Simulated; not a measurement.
# FRb, a composed functional: a self-consistent calculation at fixed positions

Program: an electronic-structure code (development build), plane waves with its own PAW datasets. The system is an isolated atom, molecule or cluster in a periodic box.

## Input

Lengths are in Å, energies in eV and positions fractional. Keys for the starting density, mixing and convergence are left out.

```yaml
crystal:
  lattice:
    - [12.797598, 0.0, 0.0]
    - [0.0, 10.523669, 0.0]
    - [0.0, 0.0, 11.704629]
  atoms:
    - { symbol: F, position: [0.533424, 0.094833, 0.93081] }
    - { symbol: Rb, position: [0.737705, 0.269073, 0.819668] }
kpoints:
  mp_grid: { grid: [1, 1, 1], shift: [0.0, 0.0, 0.0] }
magnetization:
  spin_polarized: false
scf:
  occupations: { method: fermi_dirac, width: 0.1482 }
  lower_state_search: "off"
hamiltonian:
  pseudopotentials: { kind: paw }
  xc: { exchange: r2scan, correlation: pbe }
basis:
  ecutwfc: 500
```

## Result

- Free energy: -4086.6350 eV per cell, -2043.3175 eV per atom (its zero depends on the PAW datasets)
- Energy extrapolated to zero smearing: -4086.6324 eV per cell
- Valence electrons: 16
- k-points at the start of the run: 1
- Spin: not polarised

Electrons near each atom are the smooth valence density's integral over a sphere (radii in Å: F 0.96, Rb 1.40). The spheres may overlap, only waves up to 11 Å⁻¹ are summed, and the values aren't ionic charges.

| Atom | Electrons |
|---|---|
| F 1 | 6.66 |
| Rb 2 | 7.43 |

Long-wave Fourier components of the smooth valence density, as its integral over the cell times exp(-iG·r), in electrons:

| h k l | d, Å | Re | Im |
|---|---|---|---|
| 1 0 0 | 12.798 | -8.17 | 9.41 |
| 0 0 1 | 11.705 | 10.3 | 10.3 |
| 0 1 0 | 10.524 | 5.42 | -11.9 |
| 1 0 1 | 8.637 | -14.3 | 0.97 |
| 1 0 -1 | 8.637 | 0.48 | 8.23 |
| 1 1 0 | 8.128 | 2.19 | 5.12 |
| 1 -1 0 | 8.128 | -14.2 | -4.26 |
| 0 1 1 | 7.826 | 13.6 | -5.09 |
| 0 1 -1 | 7.826 | -3.14 | -8.71 |
| 1 1 1 | 6.676 | -3.53 | 8.95 |
| 1 1 -1 | 6.676 | 0.36 | 0.43 |
| 1 -1 1 | 6.676 | -6.67 | -12.2 |
| 1 -1 -1 | 6.676 | -11.5 | 6.08 |
| 2 0 0 | 6.399 | -0.28 | -4.06 |

This state isn't known to be the ground state.
